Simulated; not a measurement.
# Li3LaTl2, PBEsol: a self-consistent calculation at fixed positions

Program: an electronic-structure code (development build), plane waves with its own PAW datasets. The cell is a known structure type with other elements put in, at an estimated volume. It was generated, and needn't be a real material.

## Input

Lengths are in Å, energies in eV and positions fractional. Keys for the starting density, mixing and convergence are left out.

```yaml
crystal:
  lattice:
    - [4.644494, 0.0, 0.0]
    - [-2.322247, 4.022255, 0.0]
    - [0.0, 0.0, 7.452432]
  atoms:
    - { symbol: Li, position: [0.3333, 0.6667, 0.646] }
    - { symbol: Li, position: [0.6667, 0.3333, 0.354] }
    - { symbol: Li, position: [0.0, 0.0, 0.5] }
    - { symbol: La, position: [0.0, 0.0, 0.0] }
    - { symbol: Tl, position: [0.3333, 0.6667, 0.25575] }
    - { symbol: Tl, position: [0.6667, 0.3333, 0.74425] }
kpoints:
  mp_grid: { grid: [5, 5, 3], shift: [0.0, 0.0, 0.5] }
magnetization:
  spin_polarized: false
scf:
  occupations: { method: fermi_dirac }
  lower_state_search: "off"
hamiltonian:
  pseudopotentials: { kind: paw }
  xc: pbesol
basis:
  ecutwfc: 420
```

## Result

- Free energy: -29363.2811 eV per cell, -4893.8802 eV per atom (its zero depends on the PAW datasets)
- Energy extrapolated to zero smearing: -29363.2049 eV per cell
- Valence electrons: 46
- k-points at the start of the run: 24
- Spin: not polarised

Electrons near each atom are the smooth valence density's integral over a sphere (radii in Å: Li 1.40, La 1.40, Tl 1.40). The spheres may overlap, only waves up to 11 Å⁻¹ are summed, and the values aren't ionic charges.

| Atom | Electrons |
|---|---|
| Li 1 | 2.73 |
| Li 2 | 2.73 |
| Li 3 | 2.57 |
| La 4 | 8.17 |
| Tl 5 | 11.39 |
| Tl 6 | 11.39 |

Long-wave Fourier components of the smooth valence density, as its integral over the cell times exp(-iG·r), in electrons:

| h k l | d, Å | Re | Im |
|---|---|---|---|
| 0 0 1 | 7.452 | 2.29 | 0.00 |
| 0 1 0 | 4.022 | -3.03 | 0.00 |
| 1 0 0 | 4.022 | -3.03 | 0.00 |
| 1 -1 0 | 4.022 | -3.05 | 0.00 |
| 0 0 2 | 3.726 | -10.5 | 0.00 |
| 0 1 1 | 3.540 | 15.8 | 0.00 |
| 0 1 -1 | 3.540 | -6.67 | 0.00 |
| 1 0 1 | 3.540 | -6.67 | 0.00 |
| 1 0 -1 | 3.540 | 15.8 | 0.00 |
| 1 -1 1 | 3.540 | 15.8 | 0.00 |
| 1 -1 -1 | 3.540 | -6.67 | 0.00 |
| 0 1 2 | 2.733 | 13.8 | 0.00 |
| 0 1 -2 | 2.733 | 9.47 | 0.00 |
| 1 0 2 | 2.733 | 9.47 | 0.00 |

This state isn't known to be the ground state.
